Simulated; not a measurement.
# Co3YbB2, LDA with spin-orbit coupling: a self-consistent calculation at fixed positions

Program: an electronic-structure code (development build), plane waves with its own PAW datasets. The cell is strained, with displaced atoms. It was generated, and needn't be a real material.

## Input

Lengths are in Å, energies in eV and positions fractional. Keys for the starting density, mixing and convergence are left out.

```yaml
crystal:
  lattice:
    - [5.137357, 0.010937, -0.004774]
    - [-2.559206, 4.313675, -0.014354]
    - [-0.002892, -0.011711, 3.039135]
  atoms:
    - { symbol: Co, position: [0.500394, 0.039411, 0.502468], spin: 3, spin_axis: [-0.00095, -0.00385, 0.99999] }
    - { symbol: Co, position: [0.470936, 0.495987, 0.534095], spin: 3, spin_axis: [-0.00095, -0.00385, 0.99999] }
    - { symbol: Co, position: [0.958195, 0.497613, 0.553408], spin: 3, spin_axis: [-0.00095, -0.00385, 0.99999] }
    - { symbol: Yb, position: [0.053618, 0.042338, 0.969784], spin: 1, spin_axis: [-0.00095, -0.00385, 0.99999] }
    - { symbol: B, position: [0.302276, 0.645139, 0.024352] }
    - { symbol: B, position: [0.632027, 0.318311, 0.975749] }
kpoints:
  mp_grid: { grid: [4, 4, 6], shift: [0.0, 0.0, 0.0] }
magnetization:
  noncollinear: true
  spin_orbit: true
scf:
  occupations: { method: fermi_dirac }
hamiltonian:
  pseudopotentials: { kind: paw_fr }
  xc: lda
basis:
  ecutwfc: 420
```

## Result

- Free energy: -29066.3992 eV per cell, -4844.3999 eV per atom (its zero depends on the PAW datasets)
- Energy extrapolated to zero smearing: -29066.2516 eV per cell
- Valence electrons: 81
- k-points at the start of the run: 96
- Spin: spinor wavefunctions, with every site's spin moment under 0.01 μB

Electrons near each atom are the smooth valence density's integral over a sphere (radii in Å: Co 1.39, Yb 1.40, B 1.15). The spheres may overlap, only waves up to 11 Å⁻¹ are summed, and the values aren't ionic charges.

| Atom | Electrons |
|---|---|
| Co 1 | 17.44 |
| Co 2 | 17.38 |
| Co 3 | 17.28 |
| Yb 4 | 22.31 |
| B 5 | 2.84 |
| B 6 | 3.27 |

Long-wave Fourier components of the smooth valence density, as its integral over the cell times exp(-iG·r), in electrons:

| h k l | d, Å | Re | Im |
|---|---|---|---|
| 1 0 0 | 4.424 | 1.55 | -5.79 |
| 1 -1 0 | 4.407 | 3.70 | -6.46 |
| 0 1 0 | 4.319 | 1.70 | -9.61 |
| 0 0 1 | 3.039 | -18.1 | 10.3 |
| 2 -1 0 | 2.569 | 5.66 | -12.0 |
| 1 1 0 | 2.516 | 2.85 | -5.51 |
| 1 0 -1 | 2.511 | 24.3 | -9.27 |
| 1 -2 0 | 2.507 | 5.86 | -1.60 |
| 1 -1 1 | 2.505 | 24.8 | 3.87 |
| 1 -1 -1 | 2.499 | 22.6 | 1.23 |
| 1 0 1 | 2.498 | 24.4 | -2.08 |
| 0 1 -1 | 2.494 | 22.3 | 2.75 |
| 0 1 1 | 2.476 | 24.5 | -3.95 |
| 2 0 0 | 2.212 | 38.5 | 0.46 |

This state isn't known to be the ground state.
